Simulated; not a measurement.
# Ti2Ca2Si2O10, a composed functional: a self-consistent calculation at fixed positions

Program: an electronic-structure code (development build), plane waves with its own PAW datasets. The cell matches entry 9001844 of the Crystallography Open Database, at 1.050 times its volume per atom.

## Input

Lengths are in Å, energies in eV and positions fractional. Keys for the starting density, mixing and convergence are left out.

```yaml
crystal:
  lattice:
    - [-7.14316438, 0.0, 0.0]
    - [-1.33560302, -4.42255179, 3.04529726]
    - [-1.33560302, 4.42255179, 3.04529726]
  atoms:
    - { symbol: Ti, position: [0.5, 0.5, 0.5] }
    - { symbol: Ti, position: [0.0, 0.5, 0.5] }
    - { symbol: Ca, position: [0.75, 0.83078, 0.16922] }
    - { symbol: Ca, position: [0.25, 0.16922, 0.83078] }
    - { symbol: Si, position: [0.25, 0.8176, 0.1824] }
    - { symbol: Si, position: [0.75, 0.1824, 0.8176] }
    - { symbol: O, position: [0.25, 0.4295, 0.5705] }
    - { symbol: O, position: [0.75, 0.5705, 0.4295] }
    - { symbol: O, position: [0.0888, 0.1183, 0.2509] }
    - { symbol: O, position: [0.4112, 0.7491, 0.8817] }
    - { symbol: O, position: [0.9112, 0.8817, 0.7491] }
    - { symbol: O, position: [0.5888, 0.2509, 0.1183] }
    - { symbol: O, position: [0.6183, 0.1864, 0.6078] }
    - { symbol: O, position: [0.8817, 0.3922, 0.8136] }
    - { symbol: O, position: [0.3817, 0.8136, 0.3922] }
    - { symbol: O, position: [0.1183, 0.6078, 0.1864] }
kpoints:
  mp_grid: { grid: [3, 4, 4], shift: [0.0, 0.5, 0.5] }
magnetization:
  spin_polarized: false
scf:
  occupations: { method: fermi_dirac }
  lower_state_search: "off"
hamiltonian:
  pseudopotentials: { kind: paw }
  xc: { exchange: slater, correlation: pbe }
basis:
  ecutwfc: 420
```

## Result

- Free energy: -15044.2115 eV per cell, -940.2632 eV per atom (its zero depends on the PAW datasets)
- Energy extrapolated to zero smearing: -15044.2115 eV per cell
- Valence electrons: 112
- k-points at the start of the run: 16
- Spin: not polarised

Electrons near each atom are the smooth valence density's integral over a sphere (radii in Å: Ti 1.40, Ca 1.40, Si 1.40, O 0.95). The spheres may overlap, only waves up to 11 Å⁻¹ are summed, and the values aren't ionic charges.

| Atom | Electrons |
|---|---|
| Ti 1 | 11.82 |
| Ti 2 | 11.82 |
| Ca 3 | 8.50 |
| Ca 4 | 8.50 |
| Si 5 | 6.72 |
| Si 6 | 6.72 |
| O 7 | 5.68 |
| O 8 | 5.68 |
| O 9 | 5.74 |
| O 10 | 5.74 |
| O 11 | 5.74 |
| O 12 | 5.74 |
| O 13 | 5.75 |
| O 14 | 5.75 |
| O 15 | 5.75 |
| O 16 | 5.75 |

Long-wave Fourier components of the smooth valence density, as its integral over the cell times exp(-iG·r), in electrons:

| h k l | d, Å | Re | Im |
|---|---|---|---|
| 0 0 1 | 5.016 | -15.9 | 0.00 |
| 0 1 0 | 5.016 | -15.9 | 0.00 |
| 1 0 1 | 4.825 | 3.13 | 0.00 |
| 1 1 0 | 4.825 | -3.13 | 0.00 |
| 0 1 -1 | 4.423 | 10.2 | 0.00 |
| 1 1 -1 | 3.664 | 0.36 | 0.00 |
| 1 -1 1 | 3.664 | -0.36 | 0.00 |
| 1 0 -1 | 3.465 | 1.38 | 0.00 |
| 1 -1 0 | 3.465 | -1.38 | 0.00 |
| 2 0 1 | 3.281 | -27.7 | 0.00 |
| 2 1 0 | 3.281 | -27.7 | 0.00 |
| 2 0 0 | 3.271 | 1.13 | 0.00 |
| 0 1 1 | 3.045 | 29.3 | 0.00 |
| 2 1 1 | 2.879 | -7.06 | 0.00 |

This state isn't known to be the ground state.
